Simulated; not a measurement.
# Zn5La, PBE: a self-consistent calculation at fixed positions

Program: an electronic-structure code (development build), plane waves with its own PAW datasets. The cell is a slab in vacuum. It was generated, and needn't be a real material.

## Input

Lengths are in Å, energies in eV and positions fractional. Keys for the starting density, mixing and convergence are left out.

```yaml
crystal:
  lattice:
    - [4.270579, 0.0, 0.0]
    - [-0.192748, -5.62601, 0.0]
    - [0.0, 0.0, 12.980867]
  atoms:
    - { symbol: Zn, position: [0.982878, 0.82126, 0.346194] }
    - { symbol: Zn, position: [0.984415, 0.817785, 0.095776] }
    - { symbol: La, position: [0.991595, 0.332258, 0.218662] }
    - { symbol: Zn, position: [0.475255, 0.537245, 0.042416] }
    - { symbol: Zn, position: [0.503356, 0.044229, 0.034415] }
    - { symbol: Zn, position: [0.490888, 0.814574, 0.224473] }
kpoints:
  mp_grid: { grid: [4, 3, 1], shift: [0.0, 0.5, 0.0] }
magnetization:
  spin_polarized: false
scf:
  occupations: { method: fermi_dirac, width: 0.1101 }
  lower_state_search: "off"
hamiltonian:
  pseudopotentials: { kind: paw }
  xc: pbe
basis:
  ecutwfc: 420
```

## Result

- Free energy: -22843.6778 eV per cell, -3807.2796 eV per atom (its zero depends on the PAW datasets)
- Energy extrapolated to zero smearing: -22843.5531 eV per cell
- Valence electrons: 71
- k-points at the start of the run: 7
- Spin: not polarised

Electrons near each atom are the smooth valence density's integral over a sphere (radii in Å: Zn 1.40, La 1.40). The spheres may overlap, only waves up to 11 Å⁻¹ are summed, and the values aren't ionic charges.

| Atom | Electrons |
|---|---|
| Zn 1 | 11.03 |
| Zn 2 | 11.25 |
| La 3 | 8.15 |
| Zn 4 | 11.03 |
| Zn 5 | 11.06 |
| Zn 6 | 11.17 |

Long-wave Fourier components of the smooth valence density, as its integral over the cell times exp(-iG·r), in electrons:

| h k l | d, Å | Re | Im |
|---|---|---|---|
| 0 0 1 | 12.981 | 29.7 | -43.5 |
| 0 0 2 | 6.490 | 1.16 | -17.0 |
| 0 1 0 | 5.626 | 9.22 | 21.9 |
| 0 1 1 | 5.162 | 17.3 | -3.88 |
| 0 1 -1 | 5.162 | -15.5 | 8.39 |
| 0 0 3 | 4.327 | 13.9 | -11.0 |
| 1 0 0 | 4.268 | -3.55 | 0.47 |
| 0 1 2 | 4.251 | 0.21 | -2.99 |
| 0 1 -2 | 4.251 | -1.35 | -5.18 |
| 1 0 1 | 4.054 | -15.6 | -6.03 |
| 1 0 -1 | 4.054 | -17.2 | 3.89 |
| 1 0 2 | 3.566 | -12.9 | 8.53 |
| 1 0 -2 | 3.566 | -11.3 | -10.2 |
| 1 -1 0 | 3.458 | 2.22 | -2.14 |

This state isn't known to be the ground state.
